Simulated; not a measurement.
# MgAlF5, r2SCAN: a self-consistent calculation at fixed positions

Program: an electronic-structure code (development build), plane waves with its own PAW datasets. The cell is a known structure type with other elements put in, at an estimated volume, with no exact symmetry. It was generated, and needn't be a real material.

## Input

Lengths are in Å, energies in eV and positions fractional. Keys for the starting density, mixing and convergence are left out.

```yaml
crystal:
  lattice:
    - [-0.0126404, -0.03751991, 3.51739715]
    - [3.46994385, -3.02866965, 1.77815455]
    - [3.49679583, 3.04553919, -1.80408383]
  atoms:
    - { symbol: Mg, position: [0.033219, 0.990065, 0.026763] }
    - { symbol: Al, position: [0.980183, 0.498714, 0.49903] }
    - { symbol: F, position: [0.97593, 0.757502, 0.734026] }
    - { symbol: F, position: [0.990884, 0.265834, 0.253419] }
    - { symbol: F, position: [0.520125, 0.485453, 0.526652] }
    - { symbol: F, position: [0.727352, 0.790363, 0.201107] }
    - { symbol: F, position: [0.28074, 0.232649, 0.815839] }
kpoints:
  mp_grid: { grid: [6, 4, 4], shift: [0.0, 0.5, 0.5] }
magnetization:
  spin_polarized: false
scf:
  occupations: { method: gaussian, width: 0.0175 }
  lower_state_search: "off"
hamiltonian:
  pseudopotentials: { kind: paw }
  xc: r2scan
basis:
  ecutwfc: 500
```

## Result

- Free energy: -6527.1680 eV per cell, -932.4526 eV per atom (its zero depends on the PAW datasets)
- Energy extrapolated to zero smearing: -6527.1680 eV per cell
- Valence electrons: 48
- k-points at the start of the run: 48
- Spin: not polarised

Electrons near each atom are the smooth valence density's integral over a sphere (radii in Å: Mg 1.40, Al 1.40, F 0.96). The spheres may overlap, only waves up to 11 Å⁻¹ are summed, and the values aren't ionic charges.

| Atom | Electrons |
|---|---|
| Mg 1 | 10.03 |
| Al 2 | 5.96 |
| F 3 | 6.87 |
| F 4 | 6.91 |
| F 5 | 6.89 |
| F 6 | 6.84 |
| F 7 | 6.83 |

Long-wave Fourier components of the smooth valence density, as its integral over the cell times exp(-iG·r), in electrons:

| h k l | d, Å | Re | Im |
|---|---|---|---|
| 0 0 1 | 4.572 | 4.25 | -0.50 |
| 0 1 0 | 4.551 | 2.52 | -0.26 |
| 0 1 1 | 3.483 | 13.6 | -2.28 |
| 1 0 -1 | 3.149 | 1.03 | -0.46 |
| 1 1 0 | 3.130 | 0.14 | -0.23 |
| 1 1 -1 | 3.067 | 9.12 | -0.43 |
| 0 1 -1 | 3.018 | 14.2 | 1.97 |
| 1 0 0 | 3.011 | 11.0 | 0.49 |
| 1 0 -2 | 2.312 | -12.4 | -0.77 |
| 1 2 0 | 2.292 | -9.30 | -0.07 |
| 0 0 2 | 2.286 | -5.72 | -3.56 |
| 1 -1 -1 | 2.282 | -7.36 | -1.65 |
| 0 2 0 | 2.276 | -6.82 | 4.19 |
| 1 1 1 | 2.273 | -10.7 | -1.17 |

This state isn't known to be the ground state.
